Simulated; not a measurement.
# Gd2O2Se, r2SCAN: a self-consistent calculation at fixed positions

Program: an electronic-structure code (development build), plane waves with its own PAW datasets. The cell is a known structure type with other elements put in, at an estimated volume. It was generated, and needn't be a real material.

## Input

Lengths are in Å, energies in eV and positions fractional. Keys for the starting density, mixing and convergence are left out.

```yaml
crystal:
  lattice:
    - [3.883173, 0.0, 0.0]
    - [-1.941587, 3.362928, 0.0]
    - [0.0, 0.0, 6.717633]
  atoms:
    - { symbol: Gd, position: [0.33333, 0.66666, 0.2783] }
    - { symbol: Gd, position: [0.66666, 0.33333, 0.7217] }
    - { symbol: O, position: [0.33333, 0.66666, 0.642] }
    - { symbol: O, position: [0.66666, 0.33333, 0.358] }
    - { symbol: Se, position: [0.0, 0.0, 0.0] }
kpoints:
  mp_grid: { grid: [5, 5, 3], shift: [0.0, 0.0, 0.0] }
magnetization:
  spin_polarized: false
scf:
  occupations: { method: fermi_dirac }
hamiltonian:
  pseudopotentials: { kind: paw }
  xc: r2scan
basis:
  ecutwfc: 500
```

## Result

- Free energy: -25301.6551 eV per cell, -5060.3310 eV per atom (its zero depends on the PAW datasets)
- Energy extrapolated to zero smearing: -25301.5020 eV per cell
- Valence electrons: 64
- k-points at the start of the run: 38 (the crystal's symmetry wasn't imposed)
- Spin: not polarised

Electrons near each atom are the smooth valence density's integral over a sphere (radii in Å: Gd 1.40, O 0.95, Se 1.40). The spheres may overlap, only waves up to 11 Å⁻¹ are summed, and the values aren't ionic charges.

| Atom | Electrons |
|---|---|
| Gd 1 | 15.84 |
| Gd 2 | 15.84 |
| O 3 | 5.71 |
| O 4 | 5.71 |
| Se 5 | 15.26 |

Long-wave Fourier components of the smooth valence density, as its integral over the cell times exp(-iG·r), in electrons:

| h k l | d, Å | Re | Im |
|---|---|---|---|
| 0 0 1 | 6.718 | 1.99 | 0.00 |
| 0 1 0 | 3.363 | -4.65 | 0.00 |
| 1 -1 0 | 3.363 | -4.64 | 0.00 |
| 1 0 0 | 3.363 | -4.66 | 0.00 |
| 0 0 2 | 3.359 | -11.8 | 0.00 |
| 0 1 1 | 3.007 | 27.5 | 0.00 |
| 0 1 -1 | 3.007 | 4.03 | 0.00 |
| 1 -1 1 | 3.007 | 27.5 | 0.00 |
| 1 -1 -1 | 3.007 | 4.04 | 0.00 |
| 1 0 1 | 3.007 | 4.05 | 0.00 |
| 1 0 -1 | 3.007 | 27.5 | 0.00 |
| 0 1 2 | 2.377 | 19.1 | 0.00 |
| 0 1 -2 | 2.377 | 16.4 | 0.00 |
| 1 -1 2 | 2.377 | 19.1 | 0.00 |

This state isn't known to be the ground state.
